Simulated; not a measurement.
# B2C4N2, a composed functional: a self-consistent calculation at fixed positions

Program: an electronic-structure code (development build), plane waves with its own PAW datasets. The cell is strained, with displaced atoms. It was generated, and needn't be a real material.

## Input

Lengths are in Å, energies in eV and positions fractional. Keys for the starting density, mixing and convergence are left out.

```yaml
crystal:
  lattice:
    - [2.564396, -0.000361, -0.001428]
    - [-0.000715, 5.080753, -0.005477]
    - [-0.002026, -0.003925, 3.646216]
  atoms:
    - { symbol: B, position: [0.489622, 0.001417, 0.102748] }
    - { symbol: B, position: [0.470031, 0.503306, 0.136159] }
    - { symbol: C, position: [0.98614, 0.994869, 0.862277] }
    - { symbol: C, position: [0.991119, 0.485468, 0.866357] }
    - { symbol: C, position: [0.004234, 0.246923, 0.636108] }
    - { symbol: C, position: [0.987389, 0.752441, 0.623813] }
    - { symbol: "N", position: [0.492888, 0.244667, 0.362725] }
    - { symbol: "N", position: [0.505971, 0.760609, 0.378911] }
kpoints:
  mp_grid: { grid: [5, 2, 3], shift: [0, 0, 0] }
magnetization:
  spin_polarized: false
scf:
  occupations: { method: cold, width: 0.0785 }
hamiltonian:
  pseudopotentials: { kind: paw }
  xc: { exchange: pbesol, correlation: pbesol, exx: { coeff: 0.147 } }
basis:
  ecutwfc: 420
```

## Result

The hybrid ran on the mesh above. Its free energy and density were then corrected to a 7×4×5 mesh, by adding the change that a PBEsol run showed between the two meshes.

- Free energy: -2056.6544 eV per cell, -257.0818 eV per atom (its zero depends on the PAW datasets)
- Valence electrons: 32
- k-points at the start of the run: 16
- Spin: not polarised

Electrons near each atom are the smooth valence density's integral over a sphere (radii in Å: B 1.15, C 1.06, N 1.02). The spheres may overlap, only waves up to 11 Å⁻¹ are summed, and the values aren't ionic charges.

| Atom | Electrons |
|---|---|
| B 1 | 4.35 |
| B 2 | 4.17 |
| C 3 | 4.81 |
| C 4 | 4.62 |
| C 5 | 4.48 |
| C 6 | 4.48 |
| N 7 | 5.34 |
| N 8 | 5.40 |

Long-wave Fourier components of the smooth valence density, as the integral over the cell of the density times exp(-iG·r), in electrons:

| h k l | d, Å | Re | Im |
|---|---|---|---|
| 0 1 0 | 5.081 | 0.56 | -0.19 |
| 0 0 1 | 3.646 | -2.34 | 0.30 |
| 0 1 -1 | 2.965 | -0.11 | -0.51 |
| 0 1 1 | 2.959 | -0.14 | -0.36 |
| 1 0 0 | 2.564 | -0.23 | 0.10 |
| 0 2 0 | 2.540 | -3.00 | 0.62 |
| 1 -1 0 | 2.290 | 0.17 | 0.26 |
| 1 1 0 | 2.289 | -0.54 | 0.05 |
| 1 0 -1 | 2.099 | 2.64 | -8.34 |
| 1 0 1 | 2.096 | 1.97 | 8.28 |
| 0 2 -1 | 2.087 | 7.94 | -2.52 |
| 0 2 1 | 2.082 | 7.54 | 2.75 |
| 1 1 -1 | 1.940 | -0.03 | -0.08 |
| 1 -1 -1 | 1.939 | 0.06 | -0.09 |

This state isn't known to be the ground state.
